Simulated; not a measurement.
# Tl6I2P2, PBE: a self-consistent calculation at fixed positions

Program: an electronic-structure code (development build), plane waves with its own PAW datasets. The cell is a known structure type with other elements put in, at an estimated volume. It was generated, and needn't be a real material.

## Input

Lengths are in Å, energies in eV and positions fractional. Keys for the starting density, mixing and convergence are left out.

```yaml
crystal:
  lattice:
    - [3.676531, 6.367937, 0.0]
    - [-3.676531, 6.367937, 0.0]
    - [0.0, 0.0, 6.543538]
  atoms:
    - { symbol: Tl, position: [0.16078, 0.16078, 0.25] }
    - { symbol: Tl, position: [0.83922, 0.32156, 0.75] }
    - { symbol: Tl, position: [0.67844, 0.16078, 0.25] }
    - { symbol: Tl, position: [0.83922, 0.83922, 0.75] }
    - { symbol: Tl, position: [0.16078, 0.67844, 0.25] }
    - { symbol: Tl, position: [0.32156, 0.83922, 0.75] }
    - { symbol: I, position: [0.66667, 0.66666, 0.25] }
    - { symbol: I, position: [0.33333, 0.33334, 0.75] }
    - { symbol: P, position: [0.0, 0.0, 0.0] }
    - { symbol: P, position: [0.0, 0.0, 0.5] }
kpoints:
  mp_grid: { grid: [3, 3, 3], shift: [0.0, 0.0, 0.0] }
magnetization:
  spin_polarized: false
scf:
  occupations: { method: cold, width: 0.015 }
  lower_state_search: "off"
hamiltonian:
  pseudopotentials: { kind: paw }
  xc: pbe
basis:
  ecutwfc: 420
```

## Result

- Free energy: -85201.0749 eV per cell, -8520.1075 eV per atom (its zero depends on the PAW datasets)
- Energy extrapolated to zero smearing: -85201.0740 eV per cell
- Valence electrons: 122
- k-points at the start of the run: 6
- Spin: not polarised

Electrons near each atom are the smooth valence density's integral over a sphere (radii in Å: Tl 1.40, I 1.40, P 1.39). The spheres may overlap, only waves up to 11 Å⁻¹ are summed, and the values aren't ionic charges.

| Atom | Electrons |
|---|---|
| Tl 1 | 11.30 |
| Tl 2 | 11.30 |
| Tl 3 | 11.30 |
| Tl 4 | 11.30 |
| Tl 5 | 11.30 |
| Tl 6 | 11.30 |
| I 7 | 15.05 |
| I 8 | 15.05 |
| P 9 | 4.71 |
| P 10 | 4.71 |

Long-wave Fourier components of the smooth valence density, as its integral over the cell times exp(-iG·r), in electrons:

| h k l | d, Å | Re | Im |
|---|---|---|---|
| 0 1 0 | 6.368 | 6.85 | 0.00 |
| 1 1 0 | 6.368 | 6.85 | 0.00 |
| 1 0 0 | 6.368 | 6.85 | 0.00 |
| 0 1 1 | 4.564 | 7.74 | 0.00 |
| 0 1 -1 | 4.564 | -7.74 | 0.00 |
| 1 1 1 | 4.564 | -7.74 | 0.00 |
| 1 1 -1 | 4.564 | 7.74 | 0.00 |
| 1 0 1 | 4.564 | 7.74 | 0.00 |
| 1 0 -1 | 4.564 | -7.74 | 0.00 |
| 1 2 0 | 3.676 | 12.6 | 0.00 |
| 1 -1 0 | 3.676 | 12.6 | 0.00 |
| 2 1 0 | 3.676 | 12.6 | 0.00 |
| 0 0 2 | 3.272 | -62.5 | 0.00 |
| 0 2 0 | 3.184 | -28.5 | 0.00 |

This state isn't known to be the ground state.
